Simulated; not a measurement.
# Sc2Fe2O6, a composed functional: a self-consistent calculation at fixed positions

Program: an electronic-structure code (development build), plane waves with its own PAW datasets. The cell is strained, with displaced atoms. It was generated, and needn't be a real material.

## Input

Lengths are in Å, energies in eV and positions fractional. Keys for the starting density, mixing and convergence are left out.

```yaml
crystal:
  lattice:
    - [2.564887, 4.607927, 0.003739]
    - [-2.616225, 4.637567, -0.063893]
    - [0.077569, -3.112873, 4.703575]
  atoms:
    - { symbol: Sc, position: [0.240443, 0.195666, 0.643079] }
    - { symbol: Sc, position: [0.712164, 0.725716, 0.1325] }
    - { symbol: Fe, position: [0.985724, 0.004778, 0.988596] }
    - { symbol: Fe, position: [0.513676, 0.518729, 0.517037] }
    - { symbol: O, position: [0.125147, 0.380288, 0.301741] }
    - { symbol: O, position: [0.789332, 0.139247, 0.320596] }
    - { symbol: O, position: [0.397028, 0.778369, 0.30021] }
    - { symbol: O, position: [0.27498, 0.892369, 0.814819] }
    - { symbol: O, position: [0.896778, 0.633044, 0.803067] }
    - { symbol: O, position: [0.627036, 0.28807, 0.808517] }
kpoints:
  mp_grid: { grid: [4, 4, 4], shift: [0.0, 0.0, 0.0] }
magnetization:
  spin_polarized: false
scf:
  occupations: { method: fermi_dirac }
  lower_state_search: "off"
hamiltonian:
  pseudopotentials: { kind: paw }
  xc:
    exchange: { pbe: { weight: 1.0, kappa: 0.865, mu: 0.2123 } }
    correlation: pbe
basis:
  ecutwfc: 420
```

## Result

- Free energy: -16634.9460 eV per cell, -1663.4946 eV per atom (its zero depends on the PAW datasets)
- Energy extrapolated to zero smearing: -16634.7583 eV per cell
- Valence electrons: 90
- k-points at the start of the run: 36
- Spin: not polarised

Electrons near each atom are the smooth valence density's integral over a sphere (radii in Å: Sc 1.40, Fe 1.40, O 0.95). The spheres may overlap, only waves up to 11 Å⁻¹ are summed, and the values aren't ionic charges.

| Atom | Electrons |
|---|---|
| Sc 1 | 9.86 |
| Sc 2 | 9.83 |
| Fe 3 | 16.22 |
| Fe 4 | 15.97 |
| O 5 | 5.61 |
| O 6 | 5.67 |
| O 7 | 5.66 |
| O 8 | 5.69 |
| O 9 | 5.68 |
| O 10 | 5.69 |

Long-wave Fourier components of the smooth valence density, as the integral over the cell of the density times exp(-iG·r), in electrons:

| h k l | d, Å | Re | Im |
|---|---|---|---|
| 0 0 1 | 4.682 | 0.54 | 2.69 |
| 1 1 -1 | 4.407 | 0.83 | 1.01 |
| 1 0 0 | 4.304 | -0.90 | 2.05 |
| 0 1 0 | 4.284 | 1.29 | 1.14 |
| 0 1 -1 | 3.864 | 15.5 | 8.09 |
| 1 1 0 | 3.838 | 15.0 | -10.6 |
| 1 0 -1 | 3.760 | 15.5 | 9.47 |
| 1 1 -2 | 2.814 | 25.0 | -11.8 |
| 1 0 1 | 2.790 | 25.4 | 8.07 |
| 0 1 1 | 2.740 | 24.2 | 8.35 |
| 1 2 -1 | 2.661 | 20.2 | -3.65 |
| 2 1 -1 | 2.635 | 19.8 | -3.10 |
| 1 -1 0 | 2.590 | 20.5 | 0.38 |
| 0 1 -2 | 2.421 | -0.62 | -1.93 |

This state isn't known to be the ground state. Spin polarisation was switched off, and a magnetic state may lie much lower.
